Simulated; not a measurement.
# Tm2Co4, PBE: a self-consistent calculation at fixed positions

Program: an electronic-structure code (development build), plane waves with its own PAW datasets. The cell is a crystal's, with a point defect. It was generated, and needn't be a real material.

## Input

Lengths are in Å, energies in eV and positions fractional. Keys for the starting density, mixing and convergence are left out.

```yaml
crystal:
  lattice:
    - [-0.016768, 3.679085, 3.687728]
    - [3.689333, -0.014085, 3.685045]
    - [3.665607, 3.652676, 0.00964]
  atoms:
    - { symbol: Tm, position: [0.002509, 0.989537, 0.999306] }
    - { symbol: Co, position: [0.249346, 0.253006, 0.256281] }
    - { symbol: Co, position: [0.628651, 0.629522, 0.624315] }
    - { symbol: Co, position: [0.124559, 0.621404, 0.626184] }
    - { symbol: Tm, position: [0.626932, 0.620736, 0.116656] }
    - { symbol: Co, position: [0.625333, 0.117082, 0.625858] }
kpoints:
  mp_grid: { grid: [4, 4, 4], shift: [0.0, 0.5, 0.5] }
magnetization:
  spin_polarized: true
scf:
  occupations: { method: fermi_dirac }
hamiltonian:
  pseudopotentials: { kind: paw }
  xc: pbe
basis:
  ecutwfc: 420
```

## Result

- Free energy: -46326.1166 eV per cell, -7721.0194 eV per atom (its zero depends on the PAW datasets)
- Energy extrapolated to zero smearing: -46325.8114 eV per cell
- Valence electrons: 114
- k-points at the start of the run: 32
- Spin: collinear
- Total spin moment of the cell: about 8.2 μB

Electrons near each atom are the smooth valence density's integral over a sphere (radii in Å: Tm 1.40, Co 1.39). The spheres may overlap, only waves up to 11 Å⁻¹ are summed, and the values aren't ionic charges. The spin moments are the program's own, from other spheres that don't overlap.

| Atom | Electrons | Spin moment, μB |
|---|---|---|
| Tm 1 | 20.93 | 1.35 |
| Co 2 | 16.14 | 1.78 |
| Co 3 | 16.60 | 1.39 |
| Co 4 | 16.59 | 1.41 |
| Tm 5 | 21.33 | 1.42 |
| Co 6 | 16.59 | 1.40 |

Long-wave Fourier components of the smooth valence density, as its integral over the cell times exp(-iG·r), in electrons:

| h k l | d, Å | Re | Im |
|---|---|---|---|
| 1 0 0 | 4.267 | -4.34 | 9.08 |
| 0 1 0 | 4.263 | -4.94 | 10.4 |
| 1 1 1 | 4.241 | -2.07 | -9.87 |
| 0 0 1 | 4.226 | 1.08 | 4.06 |
| 0 1 1 | 3.686 | 1.52 | 5.67 |
| 1 1 0 | 3.682 | 2.18 | -2.61 |
| 1 0 1 | 3.673 | 2.66 | 3.96 |
| 1 -1 0 | 2.616 | 28.8 | -0.56 |
| 1 2 1 | 2.607 | 28.6 | 2.50 |
| 2 1 1 | 2.604 | 28.7 | 1.81 |
| 1 0 -1 | 2.602 | 23.2 | 0.72 |
| 0 1 -1 | 2.596 | 23.1 | 0.79 |
| 1 1 2 | 2.587 | 23.1 | -0.87 |
| 0 2 1 | 2.229 | 26.9 | 24.7 |

This state isn't known to be the ground state. An open f shell has many self-consistent states, and a run often ends in a higher one.
